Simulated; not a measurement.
# YSbNi, PBE: a self-consistent calculation at fixed positions

Program: an electronic-structure code (development build), plane waves with its own PAW datasets. The cell is strained, with displaced atoms. It was generated, and needn't be a real material.

## Input

Lengths are in Å, energies in eV and positions fractional. Keys for the starting density, mixing and convergence are left out.

```yaml
crystal:
  lattice:
    - [0.089978, 3.090082, 3.042816]
    - [3.121115, 0.08257, 3.050225]
    - [3.1206, 3.096974, 0.083086]
  atoms:
    - { symbol: "Y", position: [0.488041, 0.505409, 0.453206] }
    - { symbol: Sb, position: [0.060645, 0.001884, 0.956605] }
    - { symbol: Ni, position: [0.234059, 0.229784, 0.20418] }
kpoints:
  mp_grid: { grid: [5, 5, 5], shift: [0.0, 0.5, 0.0] }
magnetization:
  spin_polarized: false
scf:
  occupations: { method: fermi_dirac }
  lower_state_search: "off"
hamiltonian:
  pseudopotentials: { kind: paw }
  xc: pbe
basis:
  ecutwfc: 420
```

## Result

- Free energy: -16174.5139 eV per cell, -5391.5046 eV per atom (its zero depends on the PAW datasets)
- Energy extrapolated to zero smearing: -16174.5093 eV per cell
- Valence electrons: 44
- k-points at the start of the run: 63
- Spin: not polarised

Electrons near each atom are the smooth valence density's integral over a sphere (radii in Å: Y 1.40, Sb 1.40, Ni 1.38). The spheres may overlap, only waves up to 11 Å⁻¹ are summed, and the values aren't ionic charges.

| Atom | Electrons |
|---|---|
| Y 1 | 9.26 |
| Sb 2 | 13.49 |
| Ni 3 | 18.12 |

Long-wave Fourier components of the smooth valence density, as the integral over the cell of the density times exp(-iG·r), in electrons:

| h k l | d, Å | Re | Im |
|---|---|---|---|
| 1 1 1 | 3.613 | -3.22 | 9.53 |
| 0 1 0 | 3.486 | 5.65 | -14.4 |
| 0 0 1 | 3.483 | 7.82 | -13.1 |
| 1 0 0 | 3.475 | 4.53 | -18.7 |
| 0 1 1 | 3.074 | 1.40 | -1.84 |
| 1 0 1 | 3.051 | 1.26 | -4.26 |
| 1 1 0 | 3.003 | 0.20 | -6.29 |
| 1 1 2 | 2.197 | 17.0 | 11.1 |
| 1 2 1 | 2.180 | 18.5 | 6.88 |
| 2 1 1 | 2.167 | 17.7 | 4.70 |
| 1 -1 0 | 2.135 | 20.1 | -2.23 |
| 1 0 -1 | 2.118 | 18.8 | -6.52 |
| 0 1 -1 | 2.115 | 19.7 | -4.50 |
| 1 2 2 | 1.883 | 11.2 | -6.53 |

This state isn't known to be the ground state. Spin polarisation was switched off, and a magnetic state may lie much lower.
